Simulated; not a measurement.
# Fe2HoOs2, r2SCAN: a self-consistent calculation at fixed positions

Program: an electronic-structure code (development build), plane waves with its own PAW datasets. The cell is a known structure type with other elements put in, then strained and with its atoms displaced. It was generated, and needn't be a real material.

## Input

Lengths are in Å, energies in eV and positions fractional. Keys for the starting density, mixing and convergence are left out.

```yaml
crystal:
  lattice:
    - [-0.028376, 3.786032, -0.026452]
    - [3.859993, -0.028376, 0.015969]
    - [1.894614, 1.913936, -5.162562]
  atoms:
    - { symbol: Fe, position: [0.765142, 0.176079, 0.508216] }
    - { symbol: Fe, position: [0.292158, 0.767419, 0.478228] }
    - { symbol: Ho, position: [0.02189, 0.037148, 0.971684] }
    - { symbol: Os, position: [0.433109, 0.346956, 0.21893] }
    - { symbol: Os, position: [0.586424, 0.590718, 0.77755] }
kpoints:
  mp_grid: { grid: [5, 5, 4], shift: [0.5, 0.0, 0.5] }
magnetization:
  spin_polarized: false
scf:
  occupations: { method: fermi_dirac, width: 0.0825 }
  lower_state_search: standard
hamiltonian:
  pseudopotentials: { kind: paw }
  xc: r2scan
basis:
  ecutwfc: 500
```

## Result

- Free energy: -43091.9294 eV per cell, -8618.3859 eV per atom (its zero depends on the PAW datasets)
- Energy extrapolated to zero smearing: -43091.7612 eV per cell
- Valence electrons: 85
- k-points at the start of the run: 50
- Spin: not polarised

Electrons near each atom are the smooth valence density's integral over a sphere (radii in Å: Fe 1.40, Ho 1.40, Os 1.40). The spheres may overlap, only waves up to 11 Å⁻¹ are summed, and the values aren't ionic charges.

| Atom | Electrons |
|---|---|
| Fe 1 | 16.43 |
| Fe 2 | 16.48 |
| Ho 3 | 19.21 |
| Os 4 | 15.46 |
| Os 5 | 15.49 |

Long-wave Fourier components of the smooth valence density, as its integral over the cell times exp(-iG·r), in electrons:

| h k l | d, Å | Re | Im |
|---|---|---|---|
| 0 0 1 | 5.157 | -5.93 | 1.99 |
| 0 1 0 | 3.624 | 6.65 | -5.30 |
| 0 1 1 | 3.605 | -6.63 | -5.53 |
| 1 0 1 | 3.570 | 1.74 | 1.29 |
| 1 0 0 | 3.538 | -5.92 | -0.54 |
| 1 -1 0 | 2.723 | 7.84 | 4.65 |
| 1 1 1 | 2.683 | 7.32 | -0.89 |
| 0 0 2 | 2.578 | 17.4 | 5.65 |
| 0 1 -1 | 2.578 | 11.6 | -4.32 |
| 1 0 2 | 2.562 | 23.8 | 2.00 |
| 0 1 2 | 2.557 | 20.1 | 3.34 |
| 1 0 -1 | 2.528 | 19.2 | -4.80 |
| 1 -1 1 | 2.423 | 27.7 | -2.43 |
| 1 -1 -1 | 2.392 | 35.3 | -10.2 |

This state isn't known to be the ground state.
